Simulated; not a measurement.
# CoC2N2Se2, PBEsol: a self-consistent calculation at fixed positions

Program: an electronic-structure code (development build), plane waves with its own PAW datasets. The cell is a known structure type with other elements put in, at an estimated volume. It was generated, and needn't be a real material.

## Input

Lengths are in Å, energies in eV and positions fractional. Keys for the starting density, mixing and convergence are left out.

```yaml
crystal:
  lattice:
    - [0.0, 3.82951048, 0.0]
    - [5.44653415, -1.91475574, 0.0]
    - [1.73255487, 0.0, -6.09753355]
  atoms:
    - { symbol: Co, position: [0.0, 0.0, 0.0] }
    - { symbol: C, position: [0.76443, 0.52886, 0.78138] }
    - { symbol: C, position: [0.23557, 0.47114, 0.21862] }
    - { symbol: "N", position: [0.86195, 0.7239, 0.82706] }
    - { symbol: "N", position: [0.13805, 0.2761, 0.17294] }
    - { symbol: Se, position: [0.61852, 0.23704, 0.73194] }
    - { symbol: Se, position: [0.38148, 0.76296, 0.26806] }
kpoints:
  mp_grid: { grid: [5, 4, 3], shift: [0.0, 0.5, 0.5] }
magnetization:
  spin_polarized: false
scf:
  occupations: { method: fermi_dirac }
  lower_state_search: "off"
hamiltonian:
  pseudopotentials: { kind: paw }
  xc: pbesol
basis:
  ecutwfc: 420
```

## Result

- Free energy: -17188.1778 eV per cell, -2455.4540 eV per atom (its zero depends on the PAW datasets)
- Energy extrapolated to zero smearing: -17188.0948 eV per cell
- Valence electrons: 67
- k-points at the start of the run: 30
- Spin: not polarised

Electrons near each atom are the smooth valence density's integral over a sphere (radii in Å: Co 1.39, C 1.06, N 1.02, Se 1.40). The spheres may overlap, only waves up to 11 Å⁻¹ are summed, and the values aren't ionic charges.

| Atom | Electrons |
|---|---|
| Co 1 | 16.41 |
| C 2 | 4.84 |
| C 3 | 4.84 |
| N 4 | 5.27 |
| N 5 | 5.27 |
| Se 6 | 15.39 |
| Se 7 | 15.39 |

Long-wave Fourier components of the smooth valence density, as its integral over the cell times exp(-iG·r), in electrons:

| h k l | d, Å | Re | Im |
|---|---|---|---|
| 0 0 1 | 6.098 | 17.9 | 0.00 |
| 0 1 0 | 5.239 | 9.59 | 0.00 |
| 0 1 1 | 4.652 | 30.6 | 0.00 |
| 1 0 0 | 3.597 | 1.37 | 0.00 |
| 1 -1 0 | 3.597 | 1.37 | 0.00 |
| 0 1 -1 | 3.526 | -4.40 | 0.00 |
| 1 0 1 | 3.234 | -7.65 | 0.00 |
| 1 -1 -1 | 3.234 | -7.65 | 0.00 |
| 0 0 2 | 3.049 | -16.6 | 0.00 |
| 0 1 2 | 3.018 | 4.95 | 0.00 |
| 1 -1 1 | 2.978 | 39.6 | 0.00 |
| 1 0 -1 | 2.978 | 39.6 | 0.00 |
| 0 2 1 | 2.688 | 18.6 | 0.00 |
| 0 2 0 | 2.620 | -10.1 | 0.00 |

This state isn't known to be the ground state.
